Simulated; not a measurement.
# Mo4B4Co4, PBE: a self-consistent calculation at fixed positions

Program: an electronic-structure code (development build), plane waves with its own PAW datasets. The cell is strained, with displaced atoms. It was generated, and needn't be a real material.

## Input

Lengths are in Å, energies in eV and positions fractional. Keys for the starting density, mixing and convergence are left out.

```yaml
crystal:
  lattice:
    - [5.722865, -0.039138, 0.006723]
    - [-0.022034, 3.296345, 0.004375]
    - [0.007768, 0.00898, 6.903543]
  atoms:
    - { symbol: Mo, position: [0.042407, 0.196351, 0.181131] }
    - { symbol: Mo, position: [0.512886, 0.822731, 0.621752] }
    - { symbol: Mo, position: [0.569628, 0.285912, 0.340736] }
    - { symbol: Mo, position: [0.996714, 0.797908, 0.818314] }
    - { symbol: B, position: [0.308195, 0.27067, 0.842779] }
    - { symbol: B, position: [0.245262, 0.768971, 0.349311] }
    - { symbol: B, position: [0.767078, 0.191607, 0.613006] }
    - { symbol: B, position: [0.747419, 0.750031, 0.133934] }
    - { symbol: Co, position: [0.14738, 0.222084, 0.585051] }
    - { symbol: Co, position: [0.380736, 0.767986, 0.040567] }
    - { symbol: Co, position: [0.618373, 0.251363, 0.959326] }
    - { symbol: Co, position: [0.837283, 0.727587, 0.449053] }
kpoints:
  mp_grid: { grid: [3, 6, 3], shift: [0.0, 0.0, 0.0] }
magnetization:
  spin_polarized: false
scf:
  occupations: { method: fermi_dirac }
  lower_state_search: "off"
hamiltonian:
  pseudopotentials: { kind: paw }
  xc: pbe
basis:
  ecutwfc: 420
```

## Result

- Free energy: -40952.1531 eV per cell, -3412.6794 eV per atom (its zero depends on the PAW datasets)
- Energy extrapolated to zero smearing: -40951.9803 eV per cell
- Valence electrons: 136
- k-points at the start of the run: 28
- Spin: not polarised

Electrons near each atom are the smooth valence density's integral over a sphere (radii in Å: Mo 1.40, B 1.15, Co 1.39). The spheres may overlap, only waves up to 11 Å⁻¹ are summed, and the values aren't ionic charges.

| Atom | Electrons |
|---|---|
| Mo 1 | 12.77 |
| Mo 2 | 13.36 |
| Mo 3 | 13.19 |
| Mo 4 | 12.74 |
| B 5 | 3.10 |
| B 6 | 2.90 |
| B 7 | 3.56 |
| B 8 | 3.00 |
| Co 9 | 17.42 |
| Co 10 | 17.39 |
| Co 11 | 17.43 |
| Co 12 | 17.96 |

Long-wave Fourier components of the smooth valence density, as the integral over the cell of the density times exp(-iG·r), in electrons:

| h k l | d, Å | Re | Im |
|---|---|---|---|
| 0 0 1 | 6.904 | -3.59 | 1.11 |
| 1 0 0 | 5.723 | -5.25 | 4.01 |
| 1 0 1 | 4.411 | -9.64 | -3.37 |
| 1 0 -1 | 4.401 | -20.6 | -8.63 |
| 0 0 2 | 3.452 | 25.0 | -4.86 |
| 0 1 0 | 3.296 | 9.69 | -0.51 |
| 0 1 1 | 2.978 | -2.58 | 3.12 |
| 0 1 -1 | 2.971 | 4.41 | -6.75 |
| 1 0 2 | 2.959 | -36.5 | 2.83 |
| 1 0 -2 | 2.953 | 8.01 | 6.47 |
| 1 -1 0 | 2.873 | 5.25 | -4.54 |
| 2 0 0 | 2.861 | 13.6 | -10.2 |
| 1 1 0 | 2.840 | -0.52 | -4.97 |
| 1 -1 -1 | 2.654 | -25.8 | -1.25 |

This state isn't known to be the ground state. Spin polarisation was switched off, and a magnetic state may lie much lower.
